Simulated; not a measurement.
# TeF7, a composed functional: a self-consistent calculation at fixed positions

Program: an electronic-structure code (development build), plane waves with its own PAW datasets. The system is an isolated atom, molecule or cluster in a periodic box.

## Input

Lengths are in Å, energies in eV and positions fractional. Keys for the starting density, mixing and convergence are left out.

```yaml
crystal:
  lattice:
    - [13.654518, 0.0, 0.0]
    - [0.0, 12.414464, 0.0]
    - [0.0, 0.0, 13.441402]
  atoms:
    - { symbol: Te, position: [0.512477868, 0.465947532, 0.503923233] }
    - { symbol: F, position: [0.650926317, 0.570353654, 0.44311826] }
    - { symbol: F, position: [0.424343192, 0.401969789, 0.652391101] }
    - { symbol: F, position: [0.565892036, 0.405467325, 0.347608899] }
    - { symbol: F, position: [0.657816475, 0.376363496, 0.52844438] }
    - { symbol: F, position: [0.413417211, 0.623636504, 0.581705351] }
    - { symbol: F, position: [0.342183525, 0.42551606, 0.486027808] }
    - { symbol: F, position: [0.441159094, 0.567150543, 0.37550092] }
kpoints:
  mp_grid: { grid: [1, 1, 1], shift: [0.0, 0.0, 0.0] }
magnetization:
  spin_polarized: true
scf:
  occupations: { method: fermi_dirac, width: 0.0433 }
hamiltonian:
  pseudopotentials: { kind: paw }
  xc: { exchange: { pbe: 0.25, rpbe: 0.75 }, correlation: lyp }
basis:
  ecutwfc: 420
```

## Result

- Free energy: -12644.5529 eV per cell, -1580.5691 eV per atom (its zero depends on the PAW datasets)
- Energy extrapolated to zero smearing: -12644.5212 eV per cell
- Valence electrons: 65
- k-points at the start of the run: 1
- Spin: collinear
- Total spin moment of the cell: about 3.0 μB

Electrons near each atom are the smooth valence density's integral over a sphere (radii in Å: Te 1.40, F 0.96). The spheres may overlap, only waves up to 11 Å⁻¹ are summed, and the values aren't ionic charges. The spin moments are the program's own, from other spheres that don't overlap.

| Atom | Electrons | Spin moment, μB |
|---|---|---|
| Te 1 | 13.29 | -0.04 |
| F 2 | 6.39 | 0.46 |
| F 3 | 6.40 | 0.49 |
| F 4 | 6.43 | 0.34 |
| F 5 | 6.46 | 0.28 |
| F 6 | 6.36 | 0.56 |
| F 7 | 6.40 | 0.48 |
| F 8 | 6.42 | 0.42 |

Long-wave Fourier components of the smooth valence density, as its integral over the cell times exp(-iG·r), in electrons:

| h k l | d, Å | Re | Im |
|---|---|---|---|
| 1 0 0 | 13.655 | -51.6 | 0.32 |
| 0 0 1 | 13.441 | -54.2 | -2.98 |
| 0 1 0 | 12.415 | -54.6 | -8.36 |
| 1 0 1 | 9.579 | 47.6 | 1.31 |
| 1 0 -1 | 9.579 | 37.0 | -3.76 |
| 1 1 0 | 9.185 | 46.3 | 5.89 |
| 1 -1 0 | 9.185 | 41.1 | -5.95 |
| 0 1 1 | 9.120 | 47.2 | 10.0 |
| 0 1 -1 | 9.120 | 44.4 | 2.77 |
| 1 1 1 | 7.584 | -43.2 | -6.86 |
| 1 1 -1 | 7.584 | -33.2 | 0.04 |
| 1 -1 1 | 7.584 | -37.3 | 2.37 |
| 1 -1 -1 | 7.584 | -30.6 | 7.44 |
| 2 0 0 | 6.827 | 22.1 | 2.53 |

This state isn't known to be the ground state.
